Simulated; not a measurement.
# Cd3Gd3In3, r2SCAN: a self-consistent calculation at fixed positions

Program: an electronic-structure code (development build), plane waves with its own PAW datasets. The cell is a known structure type with other elements put in, at an estimated volume. It was generated, and needn't be a real material.

## Input

Lengths are in Å, energies in eV and positions fractional. Keys for the starting density, mixing and convergence are left out.

```yaml
crystal:
  lattice:
    - [7.84701366, 0.0, 0.0]
    - [-3.92350633, 6.79571729, 0.0]
    - [0.0, 0.0, 4.05598929]
  atoms:
    - { symbol: Cd, position: [0.0, 0.0, 0.5] }
    - { symbol: Cd, position: [0.3333, 0.6667, 0.0] }
    - { symbol: Cd, position: [0.6667, 0.3333, 0.0] }
    - { symbol: Gd, position: [0.595, 0.0, 0.5] }
    - { symbol: Gd, position: [0.405, 0.405, 0.5] }
    - { symbol: Gd, position: [0.0, 0.595, 0.5] }
    - { symbol: In, position: [0.255, 0.0, 0.0] }
    - { symbol: In, position: [0.745, 0.745, 0.0] }
    - { symbol: In, position: [0.0, 0.255, 0.0] }
kpoints:
  mp_grid: { grid: [3, 3, 5], shift: [0.0, 0.0, 0.5] }
magnetization:
  spin_polarized: false
scf:
  occupations: { method: fermi_dirac }
  lower_state_search: standard
hamiltonian:
  pseudopotentials: { kind: paw }
  xc: r2scan
basis:
  ecutwfc: 500
```

## Result

- Free energy: -69658.8748 eV per cell, -7739.8750 eV per atom (its zero depends on the PAW datasets)
- Energy extrapolated to zero smearing: -69658.6745 eV per cell
- Valence electrons: 153
- k-points at the start of the run: 23 (the crystal's symmetry wasn't imposed)
- Spin: not polarised

Electrons near each atom are the smooth valence density's integral over a sphere (radii in Å: Cd 1.40, Gd 1.40, In 1.40). The spheres may overlap, only waves up to 11 Å⁻¹ are summed, and the values aren't ionic charges.

| Atom | Electrons |
|---|---|
| Cd 1 | 19.01 |
| Cd 2 | 18.95 |
| Cd 3 | 18.95 |
| Gd 4 | 15.85 |
| Gd 5 | 15.85 |
| Gd 6 | 15.85 |
| In 7 | 11.56 |
| In 8 | 11.56 |
| In 9 | 11.56 |

Long-wave Fourier components of the smooth valence density, as its integral over the cell times exp(-iG·r), in electrons:

| h k l | d, Å | Re | Im |
|---|---|---|---|
| 0 1 0 | 6.796 | 0.42 | 0.00 |
| 1 0 0 | 6.796 | 0.42 | 0.00 |
| 1 -1 0 | 6.796 | 0.40 | 0.00 |
| 0 0 1 | 4.056 | 5.19 | 0.00 |
| 1 1 0 | 3.924 | 20.8 | 7.05 |
| 1 -2 0 | 3.924 | 20.8 | 7.05 |
| 2 -1 0 | 3.924 | 20.8 | -7.05 |
| 0 1 1 | 3.483 | -13.8 | 0.00 |
| 0 1 -1 | 3.483 | -13.8 | 0.00 |
| 1 0 1 | 3.483 | -13.8 | 0.00 |
| 1 0 -1 | 3.483 | -13.8 | 0.00 |
| 1 -1 1 | 3.483 | -13.8 | 0.00 |
| 1 -1 -1 | 3.483 | -13.8 | 0.00 |
| 0 2 0 | 3.398 | 11.6 | 0.00 |

This state isn't known to be the ground state.
